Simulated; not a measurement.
# Zn2O2, r2SCAN: a self-consistent calculation at fixed positions

Program: an electronic-structure code (development build), plane waves with its own PAW datasets. The cell is strained, with displaced atoms. It was generated, and needn't be a real material.

## Input

Lengths are in Å, energies in eV and positions fractional. Keys for the starting density, mixing and convergence are left out.

```yaml
crystal:
  lattice:
    - [1.626239, 2.761318, -0.105542]
    - [-1.596418, 2.744101, -0.072998]
    - [-0.052556, -0.166464, 4.985421]
  atoms:
    - { symbol: Zn, position: [0.3531, 0.349302, 0.015102] }
    - { symbol: Zn, position: [0.699445, 0.62138, 0.483162] }
    - { symbol: O, position: [0.341105, 0.340955, 0.395238] }
    - { symbol: O, position: [0.686698, 0.641205, 0.876511] }
kpoints:
  mp_grid: { grid: [6, 6, 4], shift: [0.0, 0.0, 0.5] }
magnetization:
  spin_polarized: false
scf:
  occupations: { method: fermi_dirac }
  lower_state_search: "off"
hamiltonian:
  pseudopotentials: { kind: paw }
  xc: r2scan
basis:
  ecutwfc: 500
```

## Result

- Free energy: -7789.4025 eV per cell, -1947.3506 eV per atom (its zero depends on the PAW datasets)
- Energy extrapolated to zero smearing: -7789.4025 eV per cell
- Valence electrons: 36
- k-points at the start of the run: 72
- Spin: not polarised

Electrons near each atom are the smooth valence density's integral over a sphere (radii in Å: Zn 1.40, O 0.95). The spheres may overlap, only waves up to 11 Å⁻¹ are summed, and the values aren't ionic charges.

| Atom | Electrons |
|---|---|
| Zn 1 | 12.07 |
| Zn 2 | 12.35 |
| O 3 | 5.85 |
| O 4 | 5.77 |

Long-wave Fourier components of the smooth valence density, as its integral over the cell times exp(-iG·r), in electrons:

| h k l | d, Å | Re | Im |
|---|---|---|---|
| 0 0 1 | 4.977 | -0.39 | -1.53 |
| 1 0 0 | 2.792 | -11.5 | 1.59 |
| 0 1 0 | 2.768 | -15.6 | -1.26 |
| 1 1 0 | 2.748 | -9.62 | 0.55 |
| 1 0 -1 | 2.489 | 2.78 | -8.90 |
| 0 0 2 | 2.488 | 15.9 | 7.90 |
| 1 1 -1 | 2.475 | -3.57 | 8.41 |
| 0 1 -1 | 2.435 | 5.03 | -7.06 |
| 0 1 1 | 2.403 | -3.10 | -5.87 |
| 1 0 1 | 2.384 | -5.74 | -6.92 |
| 1 1 1 | 2.342 | 5.26 | 8.76 |
| 1 1 -2 | 1.908 | -7.07 | 3.63 |
| 1 0 -2 | 1.906 | -3.53 | 2.62 |
| 0 1 -2 | 1.865 | -6.53 | 2.10 |

This state isn't known to be the ground state.
